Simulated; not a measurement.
# Mn2Eu6N6O, r2SCAN: a self-consistent calculation at fixed positions

Program: an electronic-structure code (development build), plane waves with its own PAW datasets. The cell is a known structure type with other elements put in, then strained and with its atoms displaced. It was generated, and needn't be a real material.

## Input

Lengths are in Å, energies in eV and positions fractional. Keys for the starting density, mixing and convergence are left out.

```yaml
crystal:
  lattice:
    - [4.729696, 2.779984, 3.265953]
    - [-4.733287, 2.765114, 3.283601]
    - [-0.014673, -5.541014, 3.27136]
  atoms:
    - { symbol: Mn, position: [0.375344, 0.38616, 0.361907] }
    - { symbol: Mn, position: [0.626101, 0.611781, 0.62827] }
    - { symbol: Eu, position: [0.197566, 0.348248, 0.902967] }
    - { symbol: Eu, position: [0.901138, 0.206308, 0.363003] }
    - { symbol: Eu, position: [0.346764, 0.889372, 0.185021] }
    - { symbol: Eu, position: [0.804699, 0.637509, 0.088372] }
    - { symbol: Eu, position: [0.106784, 0.804485, 0.645055] }
    - { symbol: Eu, position: [0.636174, 0.104986, 0.790167] }
    - { symbol: "N", position: [0.528357, 0.276938, 0.154404] }
    - { symbol: "N", position: [0.166254, 0.54656, 0.279763] }
    - { symbol: "N", position: [0.278232, 0.155976, 0.540852] }
    - { symbol: "N", position: [0.477325, 0.720097, 0.849977] }
    - { symbol: "N", position: [0.847382, 0.456519, 0.713926] }
    - { symbol: "N", position: [0.728053, 0.832335, 0.464917] }
    - { symbol: O, position: [0.010697, 0.00751, 0.993967] }
kpoints:
  mp_grid: { grid: [3, 3, 3], shift: [0.5, 0.5, 0.0] }
magnetization:
  spin_polarized: false
scf:
  occupations: { method: fermi_dirac, width: 0.0705 }
hamiltonian:
  pseudopotentials: { kind: paw }
  xc: r2scan
basis:
  ecutwfc: 500
```

## Result

- Free energy: -63337.8446 eV per cell, -4222.5230 eV per atom (its zero depends on the PAW datasets)
- Energy extrapolated to zero smearing: -63337.6312 eV per cell
- Valence electrons: 168
- k-points at the start of the run: 14
- Spin: not polarised

Electrons near each atom are the smooth valence density's integral over a sphere (radii in Å: Mn 1.40, Eu 1.40, N 1.02, O 0.95). The spheres may overlap, only waves up to 11 Å⁻¹ are summed, and the values aren't ionic charges.

| Atom | Electrons |
|---|---|
| Mn 1 | 15.29 |
| Mn 2 | 15.23 |
| Eu 3 | 14.72 |
| Eu 4 | 14.68 |
| Eu 5 | 14.69 |
| Eu 6 | 14.71 |
| Eu 7 | 14.69 |
| Eu 8 | 14.68 |
| N 9 | 4.78 |
| N 10 | 4.82 |
| N 11 | 4.70 |
| N 12 | 4.76 |
| N 13 | 4.79 |
| N 14 | 4.70 |
| O 15 | 5.59 |

Long-wave Fourier components of the smooth valence density, as its integral over the cell times exp(-iG·r), in electrons:

| h k l | d, Å | Re | Im |
|---|---|---|---|
| 0 0 1 | 6.343 | -2.95 | 1.59 |
| 0 1 0 | 6.312 | -7.16 | -0.85 |
| 1 0 0 | 6.301 | -4.31 | -1.95 |
| 1 0 -1 | 4.789 | 12.8 | -1.99 |
| 0 1 -1 | 4.776 | 10.6 | -1.29 |
| 1 -1 0 | 4.731 | 11.2 | -2.27 |
| 1 1 0 | 4.229 | -3.28 | -2.72 |
| 0 1 1 | 4.223 | -4.56 | 3.23 |
| 1 0 1 | 4.208 | -8.87 | -2.61 |
| 1 1 -1 | 3.829 | -12.7 | 0.24 |
| 1 -1 -1 | 3.801 | -9.76 | -1.14 |
| 1 -1 1 | 3.784 | -4.81 | -1.38 |
| 1 1 1 | 3.274 | -17.6 | -2.82 |
| 0 0 2 | 3.171 | -11.8 | -2.03 |

This state isn't known to be the ground state.
